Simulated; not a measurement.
# NiSnF6, r2SCAN: a self-consistent calculation at fixed positions

Program: an electronic-structure code (development build), plane waves with its own PAW datasets. The cell is a slab in vacuum. It was generated, and needn't be a real material.

## Input

Lengths are in Å, energies in eV and positions fractional. Keys for the starting density, mixing and convergence are left out.

```yaml
crystal:
  lattice:
    - [5.217274, 0.0, 0.0]
    - [-2.586286, 9.416017, 0.0]
    - [0.0, 0.0, 14.518433]
  atoms:
    - { symbol: Ni, position: [0.281326, 0.864447, 0.116561] }
    - { symbol: Sn, position: [0.926454, 0.13281, 0.043288] }
    - { symbol: F, position: [0.786291, 0.50057, 0.102596] }
    - { symbol: F, position: [0.975508, 0.994794, 0.13984] }
    - { symbol: F, position: [0.557394, 0.018436, 0.010711] }
    - { symbol: F, position: [0.751919, 0.235009, 0.13996] }
    - { symbol: F, position: [0.61761, 0.747102, 0.099238] }
    - { symbol: F, position: [0.285464, 0.242768, 0.076138] }
kpoints:
  mp_grid: { grid: [4, 2, 1], shift: [0.0, 0.5, 0.0] }
magnetization:
  spin_polarized: true
scf:
  occupations: { method: fermi_dirac }
hamiltonian:
  pseudopotentials: { kind: paw }
  xc: r2scan
basis:
  ecutwfc: 500
```

## Result

- Free energy: -16733.8684 eV per cell, -2091.7336 eV per atom (its zero depends on the PAW datasets)
- Energy extrapolated to zero smearing: -16733.8199 eV per cell
- Valence electrons: 74
- k-points at the start of the run: 4
- Spin: collinear
- Total spin moment of the cell: about 0.0 μB

Electrons near each atom are the smooth valence density's integral over a sphere (radii in Å: Ni 1.38, Sn 1.40, F 0.96). The spheres may overlap, only waves up to 11 Å⁻¹ are summed, and the values aren't ionic charges. The spin moments are the program's own, from other spheres that don't overlap.

| Atom | Electrons | Spin moment, μB |
|---|---|---|
| Ni 1 | 16.40 | 1.54 |
| Sn 2 | 12.37 | -0.06 |
| F 3 | 6.30 | -0.89 |
| F 4 | 6.70 | -0.01 |
| F 5 | 6.69 | -0.04 |
| F 6 | 6.65 | -0.08 |
| F 7 | 6.57 | -0.02 |
| F 8 | 6.67 | -0.12 |

Long-wave Fourier components of the smooth valence density, as the integral over the cell of the density times exp(-iG·r), in electrons:

| h k l | d, Å | Re | Im |
|---|---|---|---|
| 0 0 1 | 14.518 | 59.2 | -38.2 |
| 0 1 0 | 9.416 | 27.3 | -4.04 |
| 0 1 1 | 7.900 | 24.0 | -16.6 |
| 0 1 -1 | 7.900 | 20.8 | 6.93 |
| 0 0 2 | 7.259 | 24.3 | -55.8 |
| 0 1 2 | 5.749 | 13.3 | -23.4 |
| 0 1 -2 | 5.749 | 9.01 | 9.29 |
| 1 0 0 | 5.031 | 1.87 | 3.70 |
| 1 -1 0 | 5.025 | -7.40 | 2.60 |
| 0 0 3 | 4.840 | -10.1 | -46.5 |
| 1 0 1 | 4.754 | 1.11 | 0.74 |
| 1 0 -1 | 4.754 | 0.19 | 5.60 |
| 1 -1 1 | 4.748 | -8.15 | 7.87 |
| 1 -1 -1 | 4.748 | -2.53 | 0.16 |

This state isn't known to be the ground state.
